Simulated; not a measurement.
# NiTiSn, r2SCAN: a self-consistent calculation at fixed positions

Program: an electronic-structure code (development build), plane waves with its own PAW datasets. The cell matches entry 1540336 of the Crystallography Open Database, at 0.994 times its volume per atom.

## Input

Lengths are in Å, energies in eV and positions fractional. Keys for the starting density, mixing and convergence are left out.

```yaml
crystal:
  lattice:
    - [0.0, 2.962104, 2.962104]
    - [2.962104, 0.0, 2.962104]
    - [2.962104, 2.962104, 0.0]
  atoms:
    - { symbol: Ni, position: [0.0, 0.0, 0.0] }
    - { symbol: Ti, position: [0.25, 0.25, 0.25] }
    - { symbol: Sn, position: [0.5, 0.5, 0.5] }
kpoints:
  mp_grid: { grid: [5, 5, 5], shift: [0.0, 0.0, 0.0] }
magnetization:
  spin_polarized: false
scf:
  occupations: { method: fermi_dirac, width: 0.0618 }
  lower_state_search: "off"
hamiltonian:
  pseudopotentials: { kind: paw }
  xc: r2scan
basis:
  ecutwfc: 500
```

## Result

- Free energy: -14387.5210 eV per cell, -4795.8403 eV per atom (its zero depends on the PAW datasets)
- Energy extrapolated to zero smearing: -14387.5095 eV per cell
- Valence electrons: 44
- k-points at the start of the run: 10
- Spin: not polarised

Electrons near each atom are the smooth valence density's integral over a sphere (radii in Å: Ni 1.38, Ti 1.40, Sn 1.40). The spheres may overlap, only waves up to 11 Å⁻¹ are summed, and the values aren't ionic charges.

| Atom | Electrons |
|---|---|
| Ni 1 | 17.69 |
| Ti 2 | 11.31 |
| Sn 3 | 12.57 |

Long-wave Fourier components of the smooth valence density, as its integral over the cell times exp(-iG·r), in electrons:

| h k l | d, Å | Re | Im |
|---|---|---|---|
| 0 0 1 | 3.420 | 5.37 | -7.99 |
| 0 1 0 | 3.420 | 5.37 | -7.99 |
| 1 0 0 | 3.420 | 5.37 | -7.99 |
| 1 1 1 | 3.420 | 5.37 | 7.99 |
| 0 1 1 | 2.962 | 14.4 | 0.00 |
| 1 0 1 | 2.962 | 14.4 | 0.00 |
| 1 1 0 | 2.962 | 14.4 | 0.00 |
| 0 1 -1 | 2.095 | 21.5 | 0.00 |
| 1 0 -1 | 2.095 | 21.5 | 0.00 |
| 1 1 2 | 2.095 | 21.5 | 0.00 |
| 1 2 1 | 2.095 | 21.5 | 0.00 |
| 1 -1 0 | 2.095 | 21.5 | 0.00 |
| 2 1 1 | 2.095 | 21.5 | 0.00 |
| 0 1 2 | 1.786 | 5.05 | 4.07 |

This state isn't known to be the ground state.
